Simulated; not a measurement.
# Si2Ru2In, a composed functional: a self-consistent calculation at fixed positions

Program: an electronic-structure code (development build), plane waves with its own PAW datasets. The cell is a known structure type with other elements put in, at an estimated volume. It was generated, and needn't be a real material.

## Input

Lengths are in Å, energies in eV and positions fractional. Keys for the starting density, mixing and convergence are left out.

```yaml
crystal:
  lattice:
    - [0.0, 4.018413, 0.0]
    - [4.018413, 0.0, 0.0]
    - [2.009207, 2.009207, -4.897254]
  atoms:
    - { symbol: Si, position: [0.378, 0.378, 0.244] }
    - { symbol: Si, position: [0.622, 0.622, 0.756] }
    - { symbol: Ru, position: [0.75, 0.25, 0.5] }
    - { symbol: Ru, position: [0.25, 0.75, 0.5] }
    - { symbol: In, position: [0.0, 0.0, 0.0] }
kpoints:
  mp_grid: { grid: [5, 5, 4], shift: [0.5, 0.5, 0.5] }
magnetization:
  spin_polarized: false
scf:
  occupations: { method: gaussian, width: 0.1424 }
  lower_state_search: "off"
hamiltonian:
  pseudopotentials: { kind: paw }
  xc: { exchange: r2scan, correlation: pbe }
basis:
  ecutwfc: 500
```

## Result

- Free energy: -18671.0544 eV per cell, -3734.2109 eV per atom (its zero depends on the PAW datasets)
- Energy extrapolated to zero smearing: -18671.0391 eV per cell
- Valence electrons: 53
- k-points at the start of the run: 30
- Spin: not polarised

Electrons near each atom are the smooth valence density's integral over a sphere (radii in Å: Si 1.40, Ru 1.40, In 1.40). The spheres may overlap, only waves up to 11 Å⁻¹ are summed, and the values aren't ionic charges.

| Atom | Electrons |
|---|---|
| Si 1 | 4.06 |
| Si 2 | 4.06 |
| Ru 3 | 15.55 |
| Ru 4 | 15.55 |
| In 5 | 11.28 |

Long-wave Fourier components of the smooth valence density, as its integral over the cell times exp(-iG·r), in electrons:

| h k l | d, Å | Re | Im |
|---|---|---|---|
| 0 0 1 | 4.897 | -15.9 | 0.00 |
| 0 1 1 | 3.718 | 6.28 | 0.00 |
| 1 0 1 | 3.718 | 6.28 | 0.00 |
| 0 1 0 | 3.718 | 6.28 | 0.00 |
| 1 0 0 | 3.718 | 6.28 | 0.00 |
| 1 1 1 | 2.841 | -9.45 | 0.00 |
| 1 -1 0 | 2.841 | -9.44 | 0.00 |
| 0 1 2 | 2.534 | 7.21 | 0.00 |
| 0 1 -1 | 2.534 | 7.21 | 0.00 |
| 1 0 2 | 2.534 | 7.21 | 0.00 |
| 1 0 -1 | 2.534 | 7.21 | 0.00 |
| 1 1 0 | 2.458 | 21.8 | 0.00 |
| 1 1 2 | 2.458 | 21.8 | 0.00 |
| 1 -1 1 | 2.458 | 21.8 | 0.00 |

This state isn't known to be the ground state.
